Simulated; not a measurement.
# CsCl, r2SCAN: a self-consistent calculation at fixed positions

Program: an electronic-structure code (development build), plane waves with its own PAW datasets. The cell is a known structure type with other elements put in, then strained and with its atoms displaced. It was generated, and needn't be a real material.

## Input

Lengths are in Å, energies in eV and positions fractional. Keys for the starting density, mixing and convergence are left out.

```yaml
crystal:
  lattice:
    - [4.156123, 0.007792, -0.004906]
    - [0.007792, 4.155028, 0.000892]
    - [-0.004906, 0.000892, 4.150513]
  atoms:
    - { symbol: Cs, position: [0.000957, 0.035517, 0.08862] }
    - { symbol: Cl, position: [0.410271, 0.463137, 0.504481] }
kpoints:
  mp_grid: { grid: [4, 4, 4], shift: [0.5, 0.0, 0.0] }
magnetization:
  spin_polarized: false
scf:
  occupations: { method: fermi_dirac }
  lower_state_search: "off"
hamiltonian:
  pseudopotentials: { kind: paw }
  xc: r2scan
basis:
  ecutwfc: 500
```

## Result

- Free energy: -6773.7172 eV per cell, -3386.8586 eV per atom (its zero depends on the PAW datasets)
- Energy extrapolated to zero smearing: -6773.7172 eV per cell
- Valence electrons: 16
- k-points at the start of the run: 32
- Spin: not polarised

Electrons near each atom are the smooth valence density's integral over a sphere (radii in Å: Cs 1.40, Cl 1.28). The spheres may overlap, only waves up to 11 Å⁻¹ are summed, and the values aren't ionic charges.

| Atom | Electrons |
|---|---|
| Cs 1 | 6.70 |
| Cl 2 | 6.24 |

Long-wave Fourier components of the smooth valence density, as its integral over the cell times exp(-iG·r), in electrons:

| h k l | d, Å | Re | Im |
|---|---|---|---|
| 1 0 0 | 4.156 | 0.59 | -2.73 |
| 0 1 0 | 4.155 | -0.19 | -2.24 |
| 0 0 1 | 4.151 | -0.93 | -2.42 |
| 1 1 0 | 2.944 | 5.22 | 1.84 |
| 1 0 -1 | 2.940 | 5.31 | 3.43 |
| 0 1 1 | 2.937 | 5.42 | -1.29 |
| 0 1 -1 | 2.936 | 6.03 | 1.82 |
| 1 0 1 | 2.933 | 5.37 | 0.26 |
| 1 -1 0 | 2.933 | 6.04 | 1.74 |
| 1 1 -1 | 2.403 | -0.01 | -1.17 |
| 1 1 1 | 2.400 | -0.45 | -2.77 |
| 1 -1 -1 | 2.397 | -0.98 | 0.33 |
| 1 -1 1 | 2.393 | -0.65 | -1.23 |
| 2 0 0 | 2.078 | 1.43 | 1.40 |

This state isn't known to be the ground state.
